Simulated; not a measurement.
# B4Ru2, PBE: a self-consistent calculation at fixed positions

Program: an electronic-structure code (development build), plane waves with its own PAW datasets. The cell matches entry 1510818 of the Crystallography Open Database, at 1.048 times its volume per atom.

## Input

Lengths are in Å, energies in eV and positions fractional. Keys for the starting density, mixing and convergence are left out.

```yaml
crystal:
  lattice:
    - [4.717497, 0.0, 0.0]
    - [0.0, 2.909716, 0.0]
    - [0.0, 0.0, 4.108132]
  atoms:
    - { symbol: B, position: [0.059, 0.25, 0.639] }
    - { symbol: B, position: [0.441, 0.25, 0.639] }
    - { symbol: B, position: [0.559, 0.75, 0.361] }
    - { symbol: B, position: [0.941, 0.75, 0.361] }
    - { symbol: Ru, position: [0.25, 0.25, 0.1508] }
    - { symbol: Ru, position: [0.75, 0.75, 0.8492] }
kpoints:
  mp_grid: { grid: [4, 6, 5], shift: [0.0, 0.0, 0.0] }
magnetization:
  spin_polarized: false
scf:
  occupations: { method: fermi_dirac }
  lower_state_search: "off"
hamiltonian:
  pseudopotentials: { kind: paw }
  xc: pbe
basis:
  ecutwfc: 420
```

## Result

- Free energy: -12382.6985 eV per cell, -2063.7831 eV per atom (its zero depends on the PAW datasets)
- Energy extrapolated to zero smearing: -12382.6755 eV per cell
- Valence electrons: 44
- k-points at the start of the run: 36
- Spin: not polarised

Electrons near each atom are the smooth valence density's integral over a sphere (radii in Å: B 1.15, Ru 1.40). The spheres may overlap, only waves up to 11 Å⁻¹ are summed, and the values aren't ionic charges.

| Atom | Electrons |
|---|---|
| B 1 | 3.19 |
| B 2 | 3.19 |
| B 3 | 3.19 |
| B 4 | 3.19 |
| Ru 5 | 15.60 |
| Ru 6 | 15.60 |

Long-wave Fourier components of the smooth valence density, as its integral over the cell times exp(-iG·r), in electrons:

| h k l | d, Å | Re | Im |
|---|---|---|---|
| 0 0 1 | 4.108 | 8.98 | 0.00 |
| 1 0 1 | 3.098 | -14.5 | 0.00 |
| 1 0 -1 | 3.098 | 14.5 | 0.00 |
| 1 1 0 | 2.477 | -17.0 | 0.00 |
| 1 -1 0 | 2.477 | 17.0 | 0.00 |
| 0 1 1 | 2.374 | -9.48 | 0.00 |
| 0 1 -1 | 2.374 | 9.48 | 0.00 |
| 2 0 0 | 2.359 | -12.3 | 0.00 |
| 1 1 1 | 2.121 | -6.71 | 0.00 |
| 1 1 -1 | 2.121 | -6.71 | 0.00 |
| 1 -1 1 | 2.121 | 6.71 | 0.00 |
| 1 -1 -1 | 2.121 | 6.71 | 0.00 |
| 0 0 2 | 2.054 | -4.44 | 0.00 |
| 2 0 1 | 2.046 | -7.89 | 0.00 |

This state isn't known to be the ground state.
